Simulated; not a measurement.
# OCSH4, a composed functional: a self-consistent calculation at fixed positions

Program: an electronic-structure code (development build), plane waves with its own PAW datasets. The system is an isolated atom, molecule or cluster in a periodic box.

## Input

Lengths are in Å, energies in eV and positions fractional. Keys for the starting density, mixing and convergence are left out.

```yaml
crystal:
  lattice:
    - [11.796413, 0.0, 0.0]
    - [0.0, 11.553001, 0.0]
    - [0.0, 0.0, 11.039561]
  atoms:
    - { symbol: O, position: [0.398880936, 0.472563246, 0.408073407] }
    - { symbol: C, position: [0.441020269, 0.545955862, 0.514857085] }
    - { symbol: S, position: [0.589405516, 0.58596245, 0.513108997] }
    - { symbol: H, position: [0.425719736, 0.389937786, 0.428987895] }
    - { symbol: H, position: [0.381891637, 0.610062214, 0.519211062] }
    - { symbol: H, position: [0.417516964, 0.486878417, 0.591926593] }
    - { symbol: H, position: [0.618108363, 0.468377573, 0.512649241] }
kpoints:
  mp_grid: { grid: [1, 1, 1], shift: [0.0, 0.0, 0.0] }
magnetization:
  spin_polarized: false
scf:
  occupations: { method: gaussian, width: 0.0516 }
  lower_state_search: "off"
hamiltonian:
  pseudopotentials: { kind: paw }
  xc: { exchange: r2scan, correlation: pbe }
basis:
  ecutwfc: 500
```

## Result

- Free energy: -1789.2889 eV per cell, -255.6127 eV per atom (its zero depends on the PAW datasets)
- Energy extrapolated to zero smearing: -1789.2889 eV per cell
- Valence electrons: 20
- k-points at the start of the run: 1
- Spin: not polarised

Electrons near each atom are the smooth valence density's integral over a sphere (radii in Å: O 0.95, C 1.06, S 1.32, H 0.66). The spheres may overlap, only waves up to 11 Å⁻¹ are summed, and the values aren't ionic charges.

| Atom | Electrons |
|---|---|
| O 1 | 5.83 |
| C 2 | 4.47 |
| S 3 | 5.61 |
| H 4 | 0.92 |
| H 5 | 0.98 |
| H 6 | 0.86 |
| H 7 | 0.72 |

Long-wave Fourier components of the smooth valence density, as its integral over the cell times exp(-iG·r), in electrons:

| h k l | d, Å | Re | Im |
|---|---|---|---|
| 1 0 0 | 11.796 | -16.2 | -2.76 |
| 0 1 0 | 11.553 | -17.8 | 2.87 |
| 0 0 1 | 11.040 | -17.8 | -2.22 |
| 1 1 0 | 8.254 | 12.9 | 0.54 |
| 1 -1 0 | 8.254 | 16.0 | 5.26 |
| 1 0 1 | 8.060 | 12.5 | 3.80 |
| 1 0 -1 | 8.060 | 16.5 | 0.42 |
| 0 1 1 | 7.981 | 14.7 | -0.68 |
| 0 1 -1 | 7.981 | 16.9 | -5.02 |
| 1 1 1 | 6.611 | -8.81 | -1.19 |
| 1 1 -1 | 6.611 | -14.3 | 1.38 |
| 1 -1 1 | 6.611 | -13.2 | -6.62 |
| 1 -1 -1 | 6.611 | -15.1 | -2.57 |
| 2 0 0 | 5.898 | 7.29 | 4.62 |

This state isn't known to be the ground state.
